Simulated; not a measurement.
# CsF3Pb, PBE: a self-consistent calculation at fixed positions

Program: an electronic-structure code (development build), plane waves with its own PAW datasets. The cell is strained, with displaced atoms. It was generated, and needn't be a real material.

## Input

Lengths are in Å, energies in eV and positions fractional. Keys for the starting density, mixing and convergence are left out.

```yaml
crystal:
  lattice:
    - [5.016086, -0.036338, 0.001981]
    - [-0.036338, 4.983948, 0.00607]
    - [0.001981, 0.00607, 4.815819]
  atoms:
    - { symbol: Cs, position: [0.47538, 0.485912, 0.51154] }
    - { symbol: F, position: [0.47894, 0.001794, 0.975067] }
    - { symbol: F, position: [0.045315, 0.485269, 0.974611] }
    - { symbol: F, position: [0.96666, 0.061093, 0.557098] }
    - { symbol: Pb, position: [0.04247, 0.977525, 0.003788] }
kpoints:
  mp_grid: { grid: [4, 4, 4], shift: [0.0, 0.0, 0.0] }
magnetization:
  spin_polarized: false
scf:
  occupations: { method: fermi_dirac }
  lower_state_search: "off"
hamiltonian:
  pseudopotentials: { kind: paw }
  xc: pbe
basis:
  ecutwfc: 420
```

## Result

- Free energy: -20006.2727 eV per cell, -4001.2545 eV per atom (its zero depends on the PAW datasets)
- Energy extrapolated to zero smearing: -20006.2727 eV per cell
- Valence electrons: 44
- k-points at the start of the run: 36
- Spin: not polarised

Electrons near each atom are the smooth valence density's integral over a sphere (radii in Å: Cs 1.40, F 0.96, Pb 1.40). The spheres may overlap, only waves up to 11 Å⁻¹ are summed, and the values aren't ionic charges.

| Atom | Electrons |
|---|---|
| Cs 1 | 6.68 |
| F 2 | 6.68 |
| F 3 | 6.66 |
| F 4 | 6.67 |
| Pb 5 | 11.88 |

Long-wave Fourier components of the smooth valence density, as the integral over the cell of the density times exp(-iG·r), in electrons:

| h k l | d, Å | Re | Im |
|---|---|---|---|
| 1 0 0 | 5.016 | 10.8 | -5.00 |
| 0 1 0 | 4.984 | 10.9 | -2.17 |
| 0 0 1 | 4.816 | 11.6 | 4.46 |
| 1 -1 0 | 3.561 | 5.43 | 1.59 |
| 1 1 0 | 3.510 | 6.42 | -0.68 |
| 1 0 1 | 3.475 | 6.33 | -3.71 |
| 1 0 -1 | 3.472 | 6.47 | -6.69 |
| 0 1 1 | 3.467 | 8.07 | 4.41 |
| 0 1 -1 | 3.459 | 6.12 | 1.65 |
| 1 -1 -1 | 2.865 | -9.21 | -4.55 |
| 1 -1 1 | 2.862 | -11.9 | -4.71 |
| 1 1 1 | 2.840 | -10.8 | -0.08 |
| 1 1 -1 | 2.833 | -11.2 | -0.36 |
| 2 0 0 | 2.508 | 20.5 | -1.86 |

This state isn't known to be the ground state.
